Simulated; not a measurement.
# BiHfF6Rb2, r2SCAN: a self-consistent calculation at fixed positions

Program: an electronic-structure code (development build), plane waves with its own PAW datasets. The cell is a crystal's, with a point defect. It was generated, and needn't be a real material.

## Input

Lengths are in Å, energies in eV and positions fractional. Keys for the starting density, mixing and convergence are left out.

```yaml
crystal:
  lattice:
    - [-0.022099, 4.611757, 4.586921]
    - [4.561217, 0.076301, 4.488521]
    - [4.660957, 4.613097, -0.023439]
  atoms:
    - { symbol: Bi, position: [0.000693, 0.007009, 0.993118] }
    - { symbol: Hf, position: [0.495842, 0.503451, 0.501744] }
    - { symbol: F, position: [0.777115, 0.226324, 0.233019] }
    - { symbol: F, position: [0.224153, 0.768141, 0.235522] }
    - { symbol: F, position: [0.23826, 0.760889, 0.762254] }
    - { symbol: F, position: [0.771221, 0.222763, 0.770785] }
    - { symbol: F, position: [0.231453, 0.239619, 0.760527] }
    - { symbol: F, position: [0.768909, 0.774358, 0.232264] }
    - { symbol: Rb, position: [0.252104, 0.251243, 0.253076] }
    - { symbol: Rb, position: [0.754693, 0.738098, 0.744301] }
kpoints:
  mp_grid: { grid: [4, 4, 4], shift: [0.5, 0.0, 0.0] }
magnetization:
  spin_polarized: false
scf:
  occupations: { method: fermi_dirac }
  lower_state_search: "off"
hamiltonian:
  pseudopotentials: { kind: paw }
  xc: r2scan
total_charge: 1
basis:
  ecutwfc: 500
```

## Result

- Free energy: -39571.2495 eV per cell, -3957.1250 eV per atom (its zero depends on the PAW datasets)
- Energy extrapolated to zero smearing: -39571.0564 eV per cell
- Valence electrons: 100
- k-points at the start of the run: 32
- Spin: not polarised

Electrons near each atom are the smooth valence density's integral over a sphere (radii in Å: Bi 1.40, Hf 1.40, F 0.96, Rb 1.40). The spheres may overlap, only waves up to 11 Å⁻¹ are summed, and the values aren't ionic charges.

| Atom | Electrons |
|---|---|
| Bi 1 | 12.94 |
| Hf 2 | 23.59 |
| F 3 | 6.73 |
| F 4 | 6.73 |
| F 5 | 6.72 |
| F 6 | 6.75 |
| F 7 | 6.74 |
| F 8 | 6.73 |
| Rb 9 | 7.43 |
| Rb 10 | 7.43 |

Long-wave Fourier components of the smooth valence density, as its integral over the cell times exp(-iG·r), in electrons:

| h k l | d, Å | Re | Im |
|---|---|---|---|
| 0 0 1 | 5.337 | -7.14 | 0.74 |
| 1 0 0 | 5.336 | -5.41 | -0.70 |
| 1 1 1 | 5.302 | -5.40 | 0.10 |
| 0 1 0 | 5.185 | -6.34 | 0.03 |
| 0 1 1 | 4.620 | 32.8 | -2.06 |
| 1 0 1 | 4.573 | 32.8 | 0.80 |
| 1 1 0 | 4.548 | 32.7 | 0.44 |
| 1 0 -1 | 3.285 | 25.2 | 1.37 |
| 1 1 2 | 3.279 | 25.0 | -0.01 |
| 2 1 1 | 3.252 | 25.2 | -0.38 |
| 1 -1 0 | 3.223 | 24.9 | 2.33 |
| 1 2 1 | 3.199 | 24.4 | 0.37 |
| 0 1 -1 | 3.198 | 24.5 | -0.19 |
| 0 1 2 | 2.809 | -10.1 | 0.88 |

This state isn't known to be the ground state.
